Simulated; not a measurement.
# C2Rb2H4Cl8, r2SCAN: a self-consistent calculation at fixed positions

Program: an electronic-structure code (development build), plane waves with its own PAW datasets. The cell is a known structure type with other elements put in, at an estimated volume. It was generated, and needn't be a real material.

## Input

Lengths are in Å, energies in eV and positions fractional. Keys for the starting density, mixing and convergence are left out.

```yaml
crystal:
  lattice:
    - [7.236264, 0.0, 5.346295]
    - [0.0, 7.279657, 0.0]
    - [-1.856542, 0.0, 5.346295]
  atoms:
    - { symbol: C, position: [0.2458, 0.75, 0.2883] }
    - { symbol: C, position: [0.7542, 0.25, 0.7117] }
    - { symbol: Rb, position: [0.2619, 0.25, 0.7904] }
    - { symbol: Rb, position: [0.7381, 0.75, 0.2096] }
    - { symbol: H, position: [0.413101, 0.75, 0.791759] }
    - { symbol: H, position: [0.586899, 0.25, 0.208241] }
    - { symbol: Cl, position: [0.3998, 0.75, 0.9987] }
    - { symbol: Cl, position: [0.6002, 0.25, 0.0013] }
    - { symbol: Cl, position: [0.3355, 0.75, 0.5204] }
    - { symbol: Cl, position: [0.6645, 0.25, 0.4796] }
    - { symbol: H, position: [0.0, 0.5, 0.5] }
    - { symbol: H, position: [0.0, 0.0, 0.5] }
    - { symbol: Cl, position: [0.1303, 0.55, 0.2878] }
    - { symbol: Cl, position: [0.8697, 0.05, 0.7122] }
    - { symbol: Cl, position: [0.8697, 0.45, 0.7122] }
    - { symbol: Cl, position: [0.1303, 0.95, 0.2878] }
kpoints:
  mp_grid: { grid: [2, 3, 4], shift: [0.5, 0.0, 0.5] }
magnetization:
  spin_polarized: false
scf:
  occupations: { method: cold, width: 0.2394 }
  lower_state_search: "off"
hamiltonian:
  pseudopotentials: { kind: paw }
  xc: r2scan
basis:
  ecutwfc: 500
```

## Result

- Free energy: -15779.8419 eV per cell, -986.2401 eV per atom (its zero depends on the PAW datasets)
- Energy extrapolated to zero smearing: -15779.8281 eV per cell
- Valence electrons: 86
- k-points at the start of the run: 8
- Spin: not polarised

Electrons near each atom are the smooth valence density's integral over a sphere (radii in Å: C 1.06, Rb 1.40, H 0.66, Cl 1.28). The spheres may overlap, only waves up to 11 Å⁻¹ are summed, and the values aren't ionic charges.

| Atom | Electrons |
|---|---|
| C 1 | 4.34 |
| C 2 | 4.34 |
| Rb 3 | 7.43 |
| Rb 4 | 7.43 |
| H 5 | 1.05 |
| H 6 | 1.05 |
| Cl 7 | 6.89 |
| Cl 8 | 6.89 |
| Cl 9 | 6.53 |
| Cl 10 | 6.53 |
| H 11 | 0.77 |
| H 12 | 0.77 |
| Cl 13 | 6.58 |
| Cl 14 | 6.58 |
| Cl 15 | 6.58 |
| Cl 16 | 6.58 |

Long-wave Fourier components of the smooth valence density, as its integral over the cell times exp(-iG·r), in electrons:

| h k l | d, Å | Re | Im |
|---|---|---|---|
| 1 0 0 | 8.590 | -0.24 | 0.00 |
| 1 1 0 | 5.553 | 15.7 | 0.00 |
| 1 -1 0 | 5.553 | -15.7 | 0.00 |
| 0 0 1 | 5.403 | -4.53 | 0.00 |
| 1 0 1 | 5.346 | -16.5 | 0.00 |
| 0 1 1 | 4.339 | 19.9 | 0.00 |
| 0 1 -1 | 4.339 | -19.9 | 0.00 |
| 1 1 1 | 4.309 | -2.43 | 0.00 |
| 1 -1 1 | 4.309 | 2.43 | 0.00 |
| 2 0 0 | 4.295 | -18.0 | 0.00 |
| 1 0 -1 | 4.061 | -1.51 | 0.00 |
| 2 0 1 | 3.990 | -17.5 | 0.00 |
| 2 1 0 | 3.699 | -10.2 | 0.00 |
| 2 -1 0 | 3.699 | 10.2 | 0.00 |

This state isn't known to be the ground state.
